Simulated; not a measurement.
# Cu4O8Cs4, PBE +U: a self-consistent calculation at fixed positions

Program: an electronic-structure code (development build), plane waves with its own PAW datasets. The cell matches entry 1527507 of the Crystallography Open Database, at 0.995 times its volume per atom.

## Input

Lengths are in Å, energies in eV and positions fractional. Keys for the starting density, mixing and convergence are left out.

```yaml
crystal:
  lattice:
    - [5.21186496, 12.17100266, 0.0]
    - [2.60593248, -6.08550133, 0.0]
    - [0.0, 0.0, -5.42153769]
  atoms:
    - { symbol: Cu, position: [0.0, 0.0, 0.75] }
    - { symbol: Cu, position: [0.5, 0.0, 0.75] }
    - { symbol: Cu, position: [0.0, 0.0, 0.25] }
    - { symbol: Cu, position: [0.5, 0.0, 0.25] }
    - { symbol: O, position: [0.0515, 0.897, 0.0] }
    - { symbol: O, position: [0.5515, 0.897, 0.0] }
    - { symbol: O, position: [0.4485, 0.103, 0.5] }
    - { symbol: O, position: [0.9485, 0.103, 0.5] }
    - { symbol: O, position: [0.4485, 0.103, 0.0] }
    - { symbol: O, position: [0.9485, 0.103, 0.0] }
    - { symbol: O, position: [0.0515, 0.897, 0.5] }
    - { symbol: O, position: [0.5515, 0.897, 0.5] }
    - { symbol: Cs, position: [0.1595, 0.681, 0.75] }
    - { symbol: Cs, position: [0.6595, 0.681, 0.75] }
    - { symbol: Cs, position: [0.3405, 0.319, 0.25] }
    - { symbol: Cs, position: [0.8405, 0.319, 0.25] }
kpoints:
  mp_grid: { grid: [2, 4, 4], shift: [0.5, 0.0, 0.5] }
magnetization:
  spin_polarized: true
scf:
  occupations: { method: methfessel_paxton, width: 0.2661 }
hamiltonian:
  pseudopotentials: { kind: paw }
  xc: pbe
  hubbard:
    projectors: all-electron-ortho-atomic
    sites: [{ species: Cu, l: d, u_eff: 1.12 }]
basis:
  ecutwfc: 420
```

## Result

- Free energy: -53718.0803 eV per cell, -3357.3800 eV per atom (its zero depends on the PAW datasets)
- Energy extrapolated to zero smearing: -53718.0827 eV per cell
- Valence electrons: 160
- k-points at the start of the run: 8
- Spin: collinear, with every site's spin moment under 0.01 μB

Electrons near each atom are the smooth valence density's integral over a sphere (radii in Å: Cu 1.40, O 0.95, Cs 1.40). The spheres may overlap, only waves up to 11 Å⁻¹ are summed, and the values aren't ionic charges.

| Atom | Electrons |
|---|---|
| Cu 1 | 19.79 |
| Cu 2 | 19.79 |
| Cu 3 | 19.79 |
| Cu 4 | 19.79 |
| O 5 | 5.60 |
| O 6 | 5.60 |
| O 7 | 5.60 |
| O 8 | 5.60 |
| O 9 | 5.60 |
| O 10 | 5.60 |
| O 11 | 5.60 |
| O 12 | 5.60 |
| Cs 13 | 6.70 |
| Cs 14 | 6.70 |
| Cs 15 | 6.70 |
| Cs 16 | 6.70 |

Long-wave Fourier components of the smooth valence density, as its integral over the cell times exp(-iG·r), in electrons:

| h k l | d, Å | Re | Im |
|---|---|---|---|
| 2 -1 0 | 6.085 | 65.1 | 0.00 |
| 0 1 0 | 4.791 | 92.5 | 0.00 |
| 2 0 0 | 4.791 | 92.5 | 0.00 |
| 2 -1 1 | 4.048 | -14.7 | 0.00 |
| 2 -1 -1 | 4.048 | 14.7 | 0.00 |
| 2 0 1 | 3.590 | 14.9 | 0.00 |
| 2 0 -1 | 3.590 | -14.9 | 0.00 |
| 0 1 1 | 3.590 | -14.9 | 0.00 |
| 0 1 -1 | 3.590 | 14.9 | 0.00 |
| 4 -1 0 | 3.201 | 58.5 | 0.00 |
| 2 -2 0 | 3.201 | 58.5 | 0.00 |
| 4 -2 0 | 3.043 | 24.6 | 0.00 |
| 2 -2 1 | 2.757 | -2.64 | 0.00 |
| 2 -2 -1 | 2.757 | 2.64 | 0.00 |

This state isn't known to be the ground state.
